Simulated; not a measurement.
# FeAg2S4Sb, a composed functional: a self-consistent calculation at fixed positions

Program: an electronic-structure code (development build), plane waves with its own PAW datasets. The cell is a known structure type with other elements put in, at an estimated volume. It was generated, and needn't be a real material.

## Input

Lengths are in Å, energies in eV and positions fractional. Keys for the starting density, mixing and convergence are left out.

```yaml
crystal:
  lattice:
    - [-3.32471505, 3.32471505, 4.07405473]
    - [3.32471505, -3.32471505, 4.07405473]
    - [3.32471505, 3.32471505, -4.07405473]
  atoms:
    - { symbol: Fe, position: [0.0, 0.0, 0.0] }
    - { symbol: Ag, position: [0.75, 0.25, 0.5] }
    - { symbol: Ag, position: [0.25, 0.75, 0.5] }
    - { symbol: S, position: [0.857, 0.459, 0.0] }
    - { symbol: S, position: [0.541, 0.541, 0.398] }
    - { symbol: S, position: [0.459, 0.857, 0.0] }
    - { symbol: S, position: [0.143, 0.143, 0.602] }
    - { symbol: Sb, position: [0.5, 0.5, 0.0] }
kpoints:
  mp_grid: { grid: [4, 4, 4], shift: [0.5, 0.5, 0.5] }
magnetization:
  spin_polarized: false
scf:
  occupations: { method: gaussian, width: 0.2389 }
  lower_state_search: "off"
hamiltonian:
  pseudopotentials: { kind: paw }
  xc: { exchange: r2scan, correlation: pbesol }
basis:
  ecutwfc: 500
```

## Result

- Free energy: -29853.4449 eV per cell, -3731.6806 eV per atom (its zero depends on the PAW datasets)
- Energy extrapolated to zero smearing: -29853.3557 eV per cell
- Valence electrons: 93
- k-points at the start of the run: 11
- Spin: not polarised

Electrons near each atom are the smooth valence density's integral over a sphere (radii in Å: Fe 1.40, Ag 1.40, S 1.32, Sb 1.40). The spheres may overlap, only waves up to 11 Å⁻¹ are summed, and the values aren't ionic charges.

| Atom | Electrons |
|---|---|
| Fe 1 | 14.72 |
| Ag 2 | 18.09 |
| Ag 3 | 18.09 |
| S 4 | 5.49 |
| S 5 | 5.49 |
| S 6 | 5.49 |
| S 7 | 5.49 |
| Sb 8 | 13.50 |

Long-wave Fourier components of the smooth valence density, as its integral over the cell times exp(-iG·r), in electrons:

| h k l | d, Å | Re | Im |
|---|---|---|---|
| 0 1 0 | 5.152 | -1.14 | 0.00 |
| 0 1 -1 | 5.152 | -1.14 | 0.00 |
| 1 0 0 | 5.152 | -1.14 | 0.00 |
| 1 0 -1 | 5.152 | -1.14 | 0.00 |
| 0 0 1 | 4.702 | -4.92 | 0.00 |
| 1 -1 0 | 4.702 | -4.92 | 0.00 |
| 1 1 -1 | 4.074 | -12.4 | 0.00 |
| 1 -1 1 | 3.325 | 38.7 | 0.00 |
| 1 -1 -1 | 3.325 | 38.7 | 0.00 |
| 0 2 -1 | 3.079 | 45.8 | 9.14 |
| 1 1 0 | 3.079 | 45.8 | -9.14 |
| 1 1 -2 | 3.079 | 45.8 | -9.14 |
| 2 0 -1 | 3.079 | 45.8 | 9.14 |
| 0 1 1 | 2.793 | 3.99 | 4.58 |

This state isn't known to be the ground state.
